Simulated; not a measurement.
# Sb4CdRe, PBE: a self-consistent calculation at fixed positions

Program: an electronic-structure code (development build), plane waves with its own PAW datasets. The cell is a known structure type with other elements put in, then strained and with its atoms displaced. It was generated, and needn't be a real material.

## Input

Lengths are in Å, energies in eV and positions fractional. Keys for the starting density, mixing and convergence are left out.

```yaml
crystal:
  lattice:
    - [-0.007521, 4.194484, 4.221186]
    - [4.136365, 0.023998, 4.189668]
    - [4.1319, 4.158501, 0.028462]
  atoms:
    - { symbol: Sb, position: [0.3512, 0.358015, 0.388816] }
    - { symbol: Sb, position: [0.861984, 0.348301, 0.429793] }
    - { symbol: Sb, position: [0.354937, 0.381683, 0.919994] }
    - { symbol: Sb, position: [0.326639, 0.939378, 0.338949] }
    - { symbol: Cd, position: [0.009469, 0.043134, 0.953038] }
    - { symbol: Re, position: [0.791013, 0.705558, 0.754106] }
kpoints:
  mp_grid: { grid: [4, 4, 4], shift: [0.5, 0.5, 0.5] }
magnetization:
  spin_polarized: false
scf:
  occupations: { method: fermi_dirac, width: 0.0787 }
  lower_state_search: "off"
hamiltonian:
  pseudopotentials: { kind: paw }
  xc: pbe
basis:
  ecutwfc: 420
```

## Result

- Free energy: -45051.5781 eV per cell, -7508.5964 eV per atom (its zero depends on the PAW datasets)
- Energy extrapolated to zero smearing: -45051.5152 eV per cell
- Valence electrons: 95
- k-points at the start of the run: 32
- Spin: not polarised

Electrons near each atom are the smooth valence density's integral over a sphere (radii in Å: Sb 1.40, Cd 1.40, Re 1.40). The spheres may overlap, only waves up to 11 Å⁻¹ are summed, and the values aren't ionic charges.

| Atom | Electrons |
|---|---|
| Sb 1 | 13.23 |
| Sb 2 | 13.22 |
| Sb 3 | 13.29 |
| Sb 4 | 13.35 |
| Cd 5 | 18.66 |
| Re 6 | 13.10 |

Long-wave Fourier components of the smooth valence density, as its integral over the cell times exp(-iG·r), in electrons:

| h k l | d, Å | Re | Im |
|---|---|---|---|
| 1 0 0 | 4.837 | 7.72 | -10.0 |
| 1 1 1 | 4.825 | 2.99 | 7.11 |
| 0 1 0 | 4.789 | 0.99 | -15.7 |
| 0 0 1 | 4.782 | 0.77 | -0.42 |
| 1 1 0 | 4.191 | 2.19 | -5.45 |
| 1 0 1 | 4.164 | -5.66 | 5.74 |
| 0 1 1 | 4.138 | 1.78 | -1.78 |
| 2 1 1 | 2.975 | 20.8 | -3.01 |
| 1 0 -1 | 2.946 | 21.5 | -10.8 |
| 1 2 1 | 2.943 | 20.7 | -3.20 |
| 1 -1 0 | 2.939 | 21.8 | -4.45 |
| 0 1 -1 | 2.933 | 19.4 | 4.27 |
| 1 1 2 | 2.931 | 20.4 | 5.77 |
| 2 1 0 | 2.534 | 23.2 | -17.0 |

This state isn't known to be the ground state.
